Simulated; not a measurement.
# Mg4S2O10, r2SCAN: a self-consistent calculation at fixed positions

Program: an electronic-structure code (development build), plane waves with its own PAW datasets. The cell is a known structure type with other elements put in, then strained and with its atoms displaced. It was generated, and needn't be a real material.

## Input

Lengths are in Å, energies in eV and positions fractional. Keys for the starting density, mixing and convergence are left out.

```yaml
crystal:
  lattice:
    - [4.725211, 3.170751, -0.003135]
    - [4.747607, -3.20396, -0.023042]
    - [-0.57592, -3.205566, -6.541211]
  atoms:
    - { symbol: Mg, position: [0.498421, 0.995523, 0.004017] }
    - { symbol: Mg, position: [0.975454, 0.512654, 0.004613] }
    - { symbol: Mg, position: [0.839799, 0.071499, 0.774722] }
    - { symbol: Mg, position: [0.13436, 0.942946, 0.210257] }
    - { symbol: S, position: [0.259145, 0.601602, 0.658192] }
    - { symbol: S, position: [0.718332, 0.388656, 0.333932] }
    - { symbol: O, position: [0.49254, 0.680712, 0.799933] }
    - { symbol: O, position: [0.53854, 0.310401, 0.230025] }
    - { symbol: O, position: [0.88014, 0.288186, 0.53974] }
    - { symbol: O, position: [0.16452, 0.679734, 0.447903] }
    - { symbol: O, position: [0.10877, 0.144748, 0.960717] }
    - { symbol: O, position: [0.871555, 0.825362, 0.02096] }
    - { symbol: O, position: [0.442251, 0.321108, 0.737127] }
    - { symbol: O, position: [0.934172, 0.317836, 0.228071] }
    - { symbol: O, position: [0.564921, 0.708324, 0.262346] }
    - { symbol: O, position: [0.038542, 0.669674, 0.763948] }
kpoints:
  mp_grid: { grid: [4, 4, 3], shift: [0.0, 0.5, 0.5] }
magnetization:
  spin_polarized: false
scf:
  occupations: { method: fermi_dirac, width: 0.1359 }
  lower_state_search: "off"
hamiltonian:
  pseudopotentials: { kind: paw }
  xc: r2scan
basis:
  ecutwfc: 500
```

## Result

- Free energy: -15208.7596 eV per cell, -950.5475 eV per atom (its zero depends on the PAW datasets)
- Energy extrapolated to zero smearing: -15208.7596 eV per cell
- Valence electrons: 112
- k-points at the start of the run: 24
- Spin: not polarised

Electrons near each atom are the smooth valence density's integral over a sphere (radii in Å: Mg 1.40, S 1.32, O 0.95). The spheres may overlap, only waves up to 11 Å⁻¹ are summed, and the values aren't ionic charges.

| Atom | Electrons |
|---|---|
| Mg 1 | 9.51 |
| Mg 2 | 10.32 |
| Mg 3 | 9.66 |
| Mg 4 | 9.70 |
| S 5 | 9.53 |
| S 6 | 10.43 |
| O 7 | 5.71 |
| O 8 | 6.15 |
| O 9 | 6.14 |
| O 10 | 6.11 |
| O 11 | 5.85 |
| O 12 | 5.91 |
| O 13 | 6.11 |
| O 14 | 5.92 |
| O 15 | 5.88 |
| O 16 | 5.81 |

Long-wave Fourier components of the smooth valence density, as its integral over the cell times exp(-iG·r), in electrons:

| h k l | d, Å | Re | Im |
|---|---|---|---|
| 0 0 1 | 6.533 | 20.1 | -0.34 |
| 0 1 0 | 4.988 | -1.49 | 0.38 |
| 1 0 -1 | 4.976 | 1.97 | 2.27 |
| 0 1 1 | 4.839 | 12.2 | 2.09 |
| 1 0 0 | 4.794 | 13.5 | 3.69 |
| 1 1 0 | 4.718 | 10.7 | -1.23 |
| 1 1 -1 | 3.993 | -2.38 | -1.52 |
| 1 1 1 | 3.677 | -38.5 | -3.46 |
| 1 0 -2 | 3.447 | 14.7 | 1.01 |
| 0 1 -1 | 3.439 | 13.6 | 3.16 |
| 0 1 2 | 3.295 | -1.02 | 1.18 |
| 1 0 1 | 3.271 | 3.29 | 2.39 |
| 0 0 2 | 3.266 | -11.1 | 0.63 |
| 1 -1 -1 | 3.187 | 18.2 | -5.13 |

This state isn't known to be the ground state.
